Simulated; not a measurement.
# Ta2Te5SeFe2, PBE: a self-consistent calculation at fixed positions

Program: an electronic-structure code (development build), plane waves with its own PAW datasets. The cell is a crystal's, with a point defect. It was generated, and needn't be a real material.

## Input

Lengths are in Å, energies in eV and positions fractional. Keys for the starting density, mixing and convergence are left out.

```yaml
crystal:
  lattice:
    - [7.097067, 0.171372, 0.003344]
    - [0.08387, 3.576978, -0.050549]
    - [-3.129795, -0.206951, 9.128342]
  atoms:
    - { symbol: Ta, position: [0.299397, 0.356695, 0.298723] }
    - { symbol: Ta, position: [0.6573, 0.869242, 0.692504] }
    - { symbol: Te, position: [0.932123, 0.352399, 0.177437] }
    - { symbol: Te, position: [0.034966, 0.842453, 0.808896] }
    - { symbol: Te, position: [0.471963, 0.840962, 0.167343] }
    - { symbol: Te, position: [0.516112, 0.386406, 0.850164] }
    - { symbol: Se, position: [0.703935, 0.359005, 0.495138] }
    - { symbol: Te, position: [0.264634, 0.857658, 0.495258] }
    - { symbol: Fe, position: [0.107769, 0.866926, 0.094219] }
    - { symbol: Fe, position: [0.876361, 0.371673, 0.905341] }
kpoints:
  mp_grid: { grid: [3, 5, 2], shift: [0.5, 0.5, 0.5] }
magnetization:
  spin_polarized: false
scf:
  occupations: { method: fermi_dirac }
  lower_state_search: "off"
hamiltonian:
  pseudopotentials: { kind: paw }
  xc: pbe
basis:
  ecutwfc: 420
```

## Result

- Free energy: -69195.2780 eV per cell, -6919.5278 eV per atom (its zero depends on the PAW datasets)
- Energy extrapolated to zero smearing: -69195.1392 eV per cell
- Valence electrons: 154
- k-points at the start of the run: 15
- Spin: not polarised

Electrons near each atom are the smooth valence density's integral over a sphere (radii in Å: Ta 1.40, Te 1.40, Se 1.40, Fe 1.40). The spheres may overlap, only waves up to 11 Å⁻¹ are summed, and the values aren't ionic charges.

| Atom | Electrons |
|---|---|
| Ta 1 | 11.50 |
| Ta 2 | 11.28 |
| Te 3 | 14.44 |
| Te 4 | 14.37 |
| Te 5 | 14.29 |
| Te 6 | 14.28 |
| Se 7 | 15.01 |
| Te 8 | 14.31 |
| Fe 9 | 16.17 |
| Fe 10 | 16.17 |

Long-wave Fourier components of the smooth valence density, as its integral over the cell times exp(-iG·r), in electrons:

| h k l | d, Å | Re | Im |
|---|---|---|---|
| 0 0 1 | 9.127 | 15.6 | -1.48 |
| 1 0 0 | 6.711 | 5.82 | 1.48 |
| 1 0 -1 | 6.501 | 47.2 | 2.66 |
| 1 0 1 | 4.727 | -1.52 | 0.62 |
| 0 0 2 | 4.564 | -5.56 | 0.47 |
| 1 0 -2 | 4.511 | 7.04 | 3.17 |
| 0 1 0 | 3.573 | -3.53 | 1.29 |
| 2 0 -1 | 3.542 | 30.3 | 3.55 |
| 0 1 -1 | 3.360 | 0.97 | 1.29 |
| 2 0 0 | 3.356 | 9.70 | -1.80 |
| 1 0 2 | 3.309 | -2.12 | 0.78 |
| 0 1 1 | 3.295 | -5.10 | 0.33 |
| 2 0 -2 | 3.250 | -15.3 | -2.70 |
| 1 1 -1 | 3.206 | 16.2 | -10.8 |

This state isn't known to be the ground state.
